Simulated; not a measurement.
# Bi2O9SrTa2, PBE: a self-consistent calculation at fixed positions

Program: an electronic-structure code (development build), plane waves with its own PAW datasets. The cell is strained, with displaced atoms. It was generated, and needn't be a real material.

## Input

Lengths are in Å, energies in eV and positions fractional. Keys for the starting density, mixing and convergence are left out.

```yaml
crystal:
  lattice:
    - [-1.96849221, 1.96320556, 12.5164692]
    - [1.94417713, -1.96151359, 12.51240708]
    - [1.96986595, 1.96288733, -12.51620492]
  atoms:
    - { symbol: Bi, position: [0.22237177, 0.17771456, 0.00561208] }
    - { symbol: Bi, position: [0.79660795, 0.82363939, 0.02474463] }
    - { symbol: O, position: [0.49630419, 0.51934807, 0.02346897] }
    - { symbol: O, position: [0.3573219, 0.37970068, 0.04970383] }
    - { symbol: O, position: [0.61710602, 0.64115404, 0.95011367] }
    - { symbol: Sr, position: [0.01061723, 0.99327264, 0.00604115] }
    - { symbol: O, position: [0.75573992, 0.24264495, 0.50113535] }
    - { symbol: O, position: [0.21878444, 0.77968942, 0.50900449] }
    - { symbol: O, position: [0.55948728, 0.06710739, 0.47746733] }
    - { symbol: O, position: [0.07069347, 0.60847294, 0.51581393] }
    - { symbol: O, position: [0.41266917, 0.94653619, 0.50821819] }
    - { symbol: O, position: [0.91766152, 0.41848817, 0.49305544] }
    - { symbol: Ta, position: [0.40720164, 0.40529067, 0.99478215] }
    - { symbol: Ta, position: [0.58047273, 0.58045187, 0.99102114] }
kpoints:
  mp_grid: { grid: [5, 5, 6], shift: [0.5, 0.5, 0.5] }
magnetization:
  spin_polarized: false
scf:
  occupations: { method: gaussian, width: 0.0231 }
  lower_state_search: "off"
hamiltonian:
  pseudopotentials: { kind: paw }
  xc: pbe
basis:
  ecutwfc: 420
```

## Result

- Free energy: -53317.0624 eV per cell, -3808.3616 eV per atom (its zero depends on the PAW datasets)
- Energy extrapolated to zero smearing: -53317.0624 eV per cell
- Valence electrons: 120
- k-points at the start of the run: 75
- Spin: not polarised

Electrons near each atom are the smooth valence density's integral over a sphere (radii in Å: Bi 1.40, O 0.95, Sr 1.40, Ta 1.40). The spheres may overlap, only waves up to 11 Å⁻¹ are summed, and the values aren't ionic charges.

| Atom | Electrons |
|---|---|
| Bi 1 | 12.59 |
| Bi 2 | 12.55 |
| O 3 | 5.70 |
| O 4 | 5.95 |
| O 5 | 5.82 |
| Sr 6 | 8.06 |
| O 7 | 5.66 |
| O 8 | 5.67 |
| O 9 | 5.81 |
| O 10 | 5.81 |
| O 11 | 5.80 |
| O 12 | 5.79 |
| Ta 13 | 12.71 |
| Ta 14 | 12.38 |

Long-wave Fourier components of the smooth valence density, as the integral over the cell of the density times exp(-iG·r), in electrons:

| h k l | d, Å | Re | Im |
|---|---|---|---|
| 1 1 -1 | 12.514 | 0.68 | -0.57 |
| 2 2 -2 | 6.257 | 3.25 | 1.24 |
| 3 3 -3 | 4.171 | -19.9 | -0.56 |
| 1 0 0 | 3.879 | -14.6 | -2.27 |
| 0 1 -1 | 3.879 | -11.0 | 1.64 |
| 1 0 -1 | 3.868 | -16.1 | -1.59 |
| 0 1 0 | 3.866 | -9.23 | 0.90 |
| 2 1 -1 | 3.553 | -5.13 | 0.38 |
| 1 2 -2 | 3.552 | -4.09 | -2.09 |
| 2 1 -2 | 3.546 | -0.34 | -0.90 |
| 1 2 -1 | 3.541 | -3.02 | -0.24 |
| 4 4 -4 | 3.129 | -11.4 | 0.91 |
| 3 2 -2 | 3.090 | 28.9 | 1.57 |
| 2 3 -3 | 3.089 | 23.9 | 3.59 |

This state isn't known to be the ground state.
